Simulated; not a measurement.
# Pd5PtGd2, revPBE: a self-consistent calculation at fixed positions

Program: an electronic-structure code (development build), plane waves with its own PAW datasets. The cell is a crystal's, with a point defect. It was generated, and needn't be a real material.

## Input

Lengths are in Å, energies in eV and positions fractional. Keys for the starting density, mixing and convergence are left out.

```yaml
crystal:
  lattice:
    - [8.434668, -0.010108, 0.016793]
    - [-0.005054, 4.247326, 0.016555]
    - [0.008397, 0.016555, 4.208151]
  atoms:
    - { symbol: Pd, position: [0.026366, 0.505822, 0.509004] }
    - { symbol: Pd, position: [0.50083, 0.493834, 0.48031] }
    - { symbol: Pd, position: [0.262842, 0.033311, 0.527178] }
    - { symbol: Pt, position: [0.764792, 0.990612, 0.531197] }
    - { symbol: Pd, position: [0.245419, 0.509061, 0.016186] }
    - { symbol: Pd, position: [0.736991, 0.531092, 3.2e-05] }
    - { symbol: Gd, position: [0.001782, 0.014326, 0.988891] }
    - { symbol: Gd, position: [0.506547, 0.968945, 0.965535] }
kpoints:
  mp_grid: { grid: [2, 4, 4], shift: [0.5, 0.0, 0.0] }
magnetization:
  spin_polarized: false
scf:
  occupations: { method: fermi_dirac, width: 0.0165 }
  lower_state_search: "off"
hamiltonian:
  pseudopotentials: { kind: paw }
  xc: revpbe
basis:
  ecutwfc: 420
```

## Result

- Free energy: -66095.0118 eV per cell, -8261.8765 eV per atom (its zero depends on the PAW datasets)
- Energy extrapolated to zero smearing: -66094.9914 eV per cell
- Valence electrons: 144
- k-points at the start of the run: 16
- Spin: not polarised

Electrons near each atom are the smooth valence density's integral over a sphere (radii in Å: Pd 1.40, Pt 1.40, Gd 1.40). The spheres may overlap, only waves up to 11 Å⁻¹ are summed, and the values aren't ionic charges.

| Atom | Electrons |
|---|---|
| Pd 1 | 17.23 |
| Pd 2 | 17.23 |
| Pd 3 | 17.24 |
| Pt 4 | 16.89 |
| Pd 5 | 17.25 |
| Pd 6 | 17.23 |
| Gd 7 | 15.94 |
| Gd 8 | 15.97 |

Long-wave Fourier components of the smooth valence density, as its integral over the cell times exp(-iG·r), in electrons:

| h k l | d, Å | Re | Im |
|---|---|---|---|
| 1 0 0 | 8.435 | -0.93 | -2.43 |
| 0 1 0 | 4.247 | -2.94 | 2.82 |
| 2 0 0 | 4.217 | -1.86 | -4.49 |
| 0 0 1 | 4.208 | -1.47 | 6.54 |
| 1 -1 0 | 3.797 | 6.70 | 4.95 |
| 1 1 0 | 3.790 | -4.25 | 0.08 |
| 1 0 1 | 3.772 | -2.03 | 3.84 |
| 1 0 -1 | 3.759 | 1.10 | 2.55 |
| 0 1 1 | 3.001 | -1.26 | 14.8 |
| 2 -1 0 | 2.996 | -1.91 | 9.32 |
| 2 1 0 | 2.989 | 0.02 | 9.10 |
| 2 0 1 | 2.985 | -3.53 | -4.27 |
| 0 1 -1 | 2.978 | -1.07 | -3.21 |
| 2 0 -1 | 2.973 | -2.77 | -2.88 |

A later search on this cell and these settings reached a state 1.1 meV per atom lower, so the state above isn't the ground state.
